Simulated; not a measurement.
# Rb2O6Ru, r2SCAN: a self-consistent calculation at fixed positions

Program: an electronic-structure code (development build), plane waves with its own PAW datasets. The cell is a known structure type with other elements put in, then strained and with its atoms displaced. It was generated, and needn't be a real material.

## Input

Lengths are in Å, energies in eV and positions fractional. Keys for the starting density, mixing and convergence are left out.

```yaml
crystal:
  lattice:
    - [5.624108, 0.011465, -0.128793]
    - [-2.802125, 4.849344, 0.013433]
    - [-0.105999, -0.048432, 4.766127]
  atoms:
    - { symbol: Rb, position: [0.352162, 0.657835, 0.714966] }
    - { symbol: Rb, position: [0.638095, 0.309282, 0.330049] }
    - { symbol: O, position: [0.140211, 0.850988, 0.225201] }
    - { symbol: O, position: [0.132915, 0.311786, 0.216048] }
    - { symbol: O, position: [0.719343, 0.881318, 0.219822] }
    - { symbol: O, position: [0.856683, 0.143113, 0.801833] }
    - { symbol: O, position: [0.302535, 0.157726, 0.812774] }
    - { symbol: O, position: [0.832535, 0.70061, 0.78119] }
    - { symbol: Ru, position: [0.982514, 0.992712, 0.011461] }
kpoints:
  mp_grid: { grid: [4, 4, 4], shift: [0.5, 0.0, 0.0] }
magnetization:
  spin_polarized: false
scf:
  occupations: { method: fermi_dirac }
  lower_state_search: "off"
hamiltonian:
  pseudopotentials: { kind: paw }
  xc: r2scan
basis:
  ecutwfc: 500
```

## Result

- Free energy: -15847.3700 eV per cell, -1760.8189 eV per atom (its zero depends on the PAW datasets)
- Energy extrapolated to zero smearing: -15847.2095 eV per cell
- Valence electrons: 70
- k-points at the start of the run: 32
- Spin: not polarised

Electrons near each atom are the smooth valence density's integral over a sphere (radii in Å: Rb 1.40, O 0.95, Ru 1.40). The spheres may overlap, only waves up to 11 Å⁻¹ are summed, and the values aren't ionic charges.

| Atom | Electrons |
|---|---|
| Rb 1 | 7.52 |
| Rb 2 | 7.51 |
| O 3 | 5.66 |
| O 4 | 5.61 |
| O 5 | 5.79 |
| O 6 | 5.81 |
| O 7 | 5.57 |
| O 8 | 5.65 |
| Ru 9 | 18.44 |

Long-wave Fourier components of the smooth valence density, as its integral over the cell times exp(-iG·r), in electrons:

| h k l | d, Å | Re | Im |
|---|---|---|---|
| 1 0 0 | 4.871 | 14.7 | 2.03 |
| 1 -1 0 | 4.857 | 16.8 | 2.38 |
| 0 1 0 | 4.854 | 16.4 | -0.62 |
| 0 0 1 | 4.762 | 15.7 | -0.77 |
| 1 0 -1 | 3.492 | 13.1 | 2.40 |
| 1 -1 -1 | 3.450 | 15.9 | 0.83 |
| 0 1 -1 | 3.435 | 16.6 | 2.66 |
| 0 1 1 | 3.365 | 11.5 | -2.25 |
| 1 -1 1 | 3.352 | 11.8 | 3.18 |
| 1 0 1 | 3.324 | 14.8 | -2.31 |
| 2 -1 0 | 2.810 | 8.54 | 3.50 |
| 1 1 0 | 2.809 | 8.81 | 3.53 |
| 1 -2 0 | 2.800 | 8.66 | -1.00 |
| 2 -1 -1 | 2.469 | 2.12 | 1.59 |

This state isn't known to be the ground state.
